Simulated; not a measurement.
# Hf2, PBE: a self-consistent calculation at fixed positions

Program: an electronic-structure code (development build), plane waves with its own PAW datasets. The cell is a known structure type with other elements put in, at an estimated volume. It was generated, and needn't be a real material.

## Input

Lengths are in Å, energies in eV and positions fractional. Keys for the starting density, mixing and convergence are left out.

```yaml
crystal:
  lattice:
    - [1.574905, 2.727813, 0.0]
    - [-1.574905, 2.727813, 0.0]
    - [0.0, 0.0, 5.143251]
  atoms:
    - { symbol: Hf, position: [0.33333, 0.33334, 0.25] }
    - { symbol: Hf, position: [0.66666, 0.66667, 0.75] }
kpoints:
  mp_grid: { grid: [7, 7, 4], shift: [0.0, 0.0, 0.5] }
magnetization:
  spin_polarized: false
scf:
  occupations: { method: fermi_dirac, width: 0.0754 }
  lower_state_search: "off"
hamiltonian:
  pseudopotentials: { kind: paw }
  xc: pbe
basis:
  ecutwfc: 420
```

## Result

- Free energy: -31442.7176 eV per cell, -15721.3588 eV per atom (its zero depends on the PAW datasets)
- Energy extrapolated to zero smearing: -31442.7004 eV per cell
- Valence electrons: 52
- k-points at the start of the run: 16
- Spin: not polarised

Electrons near each atom are the smooth valence density's integral over a sphere (radii in Å: Hf 1.40). The spheres may overlap, only waves up to 11 Å⁻¹ are summed, and the values aren't ionic charges.

| Atom | Electrons |
|---|---|
| Hf 1 | 24.03 |
| Hf 2 | 24.03 |

Long-wave Fourier components of the smooth valence density, as its integral over the cell times exp(-iG·r), in electrons:

| h k l | d, Å | Re | Im |
|---|---|---|---|
| 0 1 0 | 2.728 | -16.3 | 0.00 |
| 1 0 0 | 2.728 | -16.3 | 0.00 |
| 1 1 0 | 2.728 | -16.3 | 0.00 |
| 0 0 2 | 2.572 | -31.0 | 0.00 |
| 0 1 1 | 2.410 | -25.3 | 0.00 |
| 0 1 -1 | 2.410 | 25.3 | 0.00 |
| 1 0 1 | 2.410 | -25.3 | 0.00 |
| 1 0 -1 | 2.410 | 25.3 | 0.00 |
| 1 1 1 | 2.410 | 25.3 | 0.00 |
| 1 1 -1 | 2.410 | -25.3 | 0.00 |
| 0 1 2 | 1.871 | 11.3 | 0.00 |
| 0 1 -2 | 1.871 | 11.3 | 0.00 |
| 1 0 2 | 1.871 | 11.3 | 0.00 |
| 1 0 -2 | 1.871 | 11.3 | 0.00 |

This state isn't known to be the ground state.
